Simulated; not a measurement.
# Be4Pd4, PBEsol: a self-consistent calculation at fixed positions

Program: an electronic-structure code (development build), plane waves with its own PAW datasets. The cell is disordered. It was generated, and needn't be a real material.

## Input

Lengths are in Å, energies in eV and positions fractional. Keys for the starting density, mixing and convergence are left out.

```yaml
crystal:
  lattice:
    - [4.811061, -0.761353, 0.233937]
    - [0.748758, 4.661141, 0.293942]
    - [0.217066, 0.14899, 4.387096]
  atoms:
    - { symbol: Be, position: [0.230486, 0.155858, 0.617435] }
    - { symbol: Be, position: [0.791741, 0.951863, 0.613694] }
    - { symbol: Be, position: [0.123332, 0.708993, 0.241527] }
    - { symbol: Be, position: [0.727382, 0.570325, 0.185073] }
    - { symbol: Pd, position: [0.62508, 0.448389, 0.70675] }
    - { symbol: Pd, position: [0.120352, 0.608852, 0.752748] }
    - { symbol: Pd, position: [0.505014, 0.990456, 0.062932] }
    - { symbol: Pd, position: [0.010994, 0.182294, 0.164085] }
kpoints:
  mp_grid: { grid: [4, 4, 4], shift: [0.0, 0.5, 0.0] }
magnetization:
  spin_polarized: false
scf:
  occupations: { method: fermi_dirac }
  lower_state_search: "off"
hamiltonian:
  pseudopotentials: { kind: paw }
  xc: pbesol
basis:
  ecutwfc: 420
```

## Result

- Free energy: -27988.9698 eV per cell, -3498.6212 eV per atom (its zero depends on the PAW datasets)
- Energy extrapolated to zero smearing: -27988.9253 eV per cell
- Valence electrons: 80
- k-points at the start of the run: 32
- Spin: not polarised

Electrons near each atom are the smooth valence density's integral over a sphere (radii in Å: Be 1.31, Pd 1.40). The spheres may overlap, only waves up to 11 Å⁻¹ are summed, and the values aren't ionic charges.

| Atom | Electrons |
|---|---|
| Be 1 | 1.92 |
| Be 2 | 1.99 |
| Be 3 | 2.26 |
| Be 4 | 2.15 |
| Pd 5 | 17.51 |
| Pd 6 | 17.61 |
| Pd 7 | 17.47 |
| Pd 8 | 17.57 |

Long-wave Fourier components of the smooth valence density, as its integral over the cell times exp(-iG·r), in electrons:

| h k l | d, Å | Re | Im |
|---|---|---|---|
| 1 0 0 | 4.856 | 1.46 | 0.09 |
| 0 1 0 | 4.705 | -4.26 | -6.96 |
| 0 0 1 | 4.353 | 16.0 | 9.75 |
| 1 0 1 | 3.399 | -3.29 | -8.08 |
| 1 -1 0 | 3.386 | -12.8 | 1.17 |
| 0 1 1 | 3.373 | 3.86 | -32.8 |
| 1 1 0 | 3.372 | 1.03 | -5.15 |
| 1 0 -1 | 3.104 | -2.32 | 3.02 |
| 0 1 -1 | 3.043 | 27.1 | 24.1 |
| 1 1 1 | 2.863 | -26.4 | 4.35 |
| 1 -1 -1 | 2.687 | -25.0 | 13.7 |
| 1 -1 1 | 2.659 | 7.15 | 2.14 |
| 1 1 -1 | 2.505 | 3.97 | -11.6 |
| 2 0 0 | 2.428 | 18.8 | -21.1 |

This state isn't known to be the ground state.
